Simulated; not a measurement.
# C4Pd3, r2SCAN: a self-consistent calculation at fixed positions

Program: an electronic-structure code (development build), plane waves with its own PAW datasets. The cell is a known structure type with other elements put in, at an estimated volume. It was generated, and needn't be a real material.

## Input

Lengths are in Å, energies in eV and positions fractional. Keys for the starting density, mixing and convergence are left out.

```yaml
crystal:
  lattice:
    - [-2.99769654, 2.99769654, 2.99769654]
    - [2.99769654, -2.99769654, 2.99769654]
    - [2.99769654, 2.99769654, -2.99769654]
  atoms:
    - { symbol: C, position: [0.5, 0.5, 0.5] }
    - { symbol: C, position: [0.0, 0.0, 0.5] }
    - { symbol: C, position: [0.5, 0.0, 0.0] }
    - { symbol: C, position: [0.0, 0.5, 0.0] }
    - { symbol: Pd, position: [0.0, 0.5, 0.5] }
    - { symbol: Pd, position: [0.5, 0.0, 0.5] }
    - { symbol: Pd, position: [0.5, 0.5, 0.0] }
kpoints:
  mp_grid: { grid: [4, 4, 4], shift: [0.0, 0.0, 0.0] }
magnetization:
  spin_polarized: false
scf:
  occupations: { method: fermi_dirac }
  lower_state_search: "off"
hamiltonian:
  pseudopotentials: { kind: paw }
  xc: r2scan
basis:
  ecutwfc: 500
```

## Result

- Free energy: -21943.9818 eV per cell, -3134.8545 eV per atom (its zero depends on the PAW datasets)
- Energy extrapolated to zero smearing: -21943.8915 eV per cell
- Valence electrons: 70
- k-points at the start of the run: 8
- Spin: not polarised

Electrons near each atom are the smooth valence density's integral over a sphere (radii in Å: C 1.06, Pd 1.40). The spheres may overlap, only waves up to 11 Å⁻¹ are summed, and the values aren't ionic charges.

| Atom | Electrons |
|---|---|
| C 1 | 3.06 |
| C 2 | 3.06 |
| C 3 | 3.06 |
| C 4 | 3.06 |
| Pd 5 | 16.96 |
| Pd 6 | 16.96 |
| Pd 7 | 16.96 |

Long-wave Fourier components of the smooth valence density, as its integral over the cell times exp(-iG·r), in electrons:

| h k l | d, Å | Re | Im |
|---|---|---|---|
| 0 0 1 | 4.239 | -14.2 | 0.00 |
| 0 1 0 | 4.239 | -14.2 | 0.00 |
| 0 1 -1 | 4.239 | -14.2 | 0.00 |
| 1 0 0 | 4.239 | -14.2 | 0.00 |
| 1 0 -1 | 4.239 | -14.2 | 0.00 |
| 1 -1 0 | 4.239 | -14.2 | 0.00 |
| 1 1 -1 | 2.998 | 26.2 | 0.00 |
| 1 -1 1 | 2.998 | 26.2 | 0.00 |
| 1 -1 -1 | 2.998 | 26.2 | 0.00 |
| 0 1 1 | 2.448 | -9.54 | 0.00 |
| 0 1 -2 | 2.448 | -9.54 | 0.00 |
| 1 0 1 | 2.448 | -9.54 | 0.00 |
| 1 0 -2 | 2.448 | -9.54 | 0.00 |
| 1 -2 0 | 2.448 | -9.54 | 0.00 |

This state isn't known to be the ground state.
